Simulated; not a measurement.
# V4C4O12, PBE +U: a self-consistent calculation at fixed positions

Program: an electronic-structure code (development build), plane waves with its own PAW datasets. The cell is a known structure type with other elements put in, at an estimated volume. It was generated, and needn't be a real material.

## Input

Lengths are in Å, energies in eV and positions fractional. Keys for the starting density, mixing and convergence are left out.

```yaml
crystal:
  lattice:
    - [2.27926799, 3.94780484, 0.0]
    - [-4.55853599, 7.89560969, 0.0]
    - [-2.27926799, 1.31593166, 4.64072568]
  atoms:
    - { symbol: V, position: [0.0, 0.0, 0.0] }
    - { symbol: V, position: [0.0, 0.5, 0.0] }
    - { symbol: V, position: [0.5, 0.0, 0.5] }
    - { symbol: V, position: [0.5, 0.5, 0.5] }
    - { symbol: C, position: [0.25, 0.25, 0.75] }
    - { symbol: C, position: [0.25, 0.75, 0.75] }
    - { symbol: C, position: [0.75, 0.25, 0.25] }
    - { symbol: C, position: [0.75, 0.75, 0.25] }
    - { symbol: O, position: [0.5287, 0.11065, 0.75] }
    - { symbol: O, position: [0.5287, 0.61065, 0.75] }
    - { symbol: O, position: [0.25, 0.38935, 0.75] }
    - { symbol: O, position: [0.25, 0.88935, 0.75] }
    - { symbol: O, position: [0.9713, 0.25, 0.75] }
    - { symbol: O, position: [0.9713, 0.75, 0.75] }
    - { symbol: O, position: [0.4713, 0.38935, 0.25] }
    - { symbol: O, position: [0.4713, 0.88935, 0.25] }
    - { symbol: O, position: [0.75, 0.11065, 0.25] }
    - { symbol: O, position: [0.75, 0.61065, 0.25] }
    - { symbol: O, position: [0.0287, 0.25, 0.25] }
    - { symbol: O, position: [0.0287, 0.75, 0.25] }
kpoints:
  mp_grid: { grid: [5, 3, 4], shift: [0.0, 0.0, 0.0] }
magnetization:
  spin_polarized: true
scf:
  occupations: { method: fermi_dirac }
hamiltonian:
  pseudopotentials: { kind: paw }
  xc: pbe
  hubbard:
    projectors: all-electron-ortho-atomic
    sites: [{ species: V, l: d, u_eff: 4.81 }]
basis:
  ecutwfc: 420
```

## Result

- Free energy: -19454.1691 eV per cell, -972.7085 eV per atom (its zero depends on the PAW datasets)
- Energy extrapolated to zero smearing: -19454.1691 eV per cell
- Valence electrons: 140
- k-points at the start of the run: 31 (the crystal's symmetry wasn't imposed)
- Spin: collinear
- Total spin moment of the cell: about 0.0 μB

Electrons near each atom are the smooth valence density's integral over a sphere (radii in Å: V 1.40, C 1.06, O 0.95). The spheres may overlap, only waves up to 11 Å⁻¹ are summed, and the values aren't ionic charges. The spin moments are the program's own, from other spheres that don't overlap.

| Atom | Electrons | Spin moment, μB |
|---|---|---|
| V 1 | 12.83 | 2.15 |
| V 2 | 12.83 | -2.15 |
| V 3 | 12.83 | -2.15 |
| V 4 | 12.83 | 2.15 |
| C 5 | 6.18 | 0.01 |
| C 6 | 6.18 | -0.01 |
| C 7 | 6.18 | -0.01 |
| C 8 | 6.18 | 0.01 |
| O 9 | 6.10 | 0.00 |
| O 10 | 6.10 | 0.00 |
| O 11 | 6.10 | 0.00 |
| O 12 | 6.10 | 0.00 |
| O 13 | 6.10 | -0.01 |
| O 14 | 6.10 | 0.01 |
| O 15 | 6.10 | 0.00 |
| O 16 | 6.10 | 0.00 |
| O 17 | 6.10 | 0.00 |
| O 18 | 6.10 | 0.00 |
| O 19 | 6.10 | 0.01 |
| O 20 | 6.10 | -0.01 |

Long-wave Fourier components of the smooth valence density, as its integral over the cell times exp(-iG·r), in electrons:

| h k l | d, Å | Re | Im |
|---|---|---|---|
| 0 2 0 | 3.434 | 15.1 | 0.00 |
| 1 0 -1 | 3.434 | 15.1 | 0.00 |
| 1 2 1 | 3.434 | 15.1 | 0.00 |
| 1 2 -1 | 2.611 | 47.5 | 0.00 |
| 0 2 2 | 2.611 | 47.5 | 0.00 |
| 1 0 1 | 2.611 | 47.5 | 0.00 |
| 0 0 2 | 2.320 | -22.2 | 0.00 |
| 1 -2 -1 | 2.279 | 13.8 | 0.00 |
| 1 4 1 | 2.279 | 13.8 | 0.00 |
| 2 2 0 | 2.279 | 13.9 | 0.00 |
| 1 -2 0 | 2.046 | -29.3 | 0.00 |
| 1 -2 -2 | 2.046 | 29.3 | 0.00 |
| 1 4 0 | 2.046 | 29.3 | 0.00 |
| 2 2 -1 | 2.046 | -29.3 | 0.00 |

This state isn't known to be the ground state.
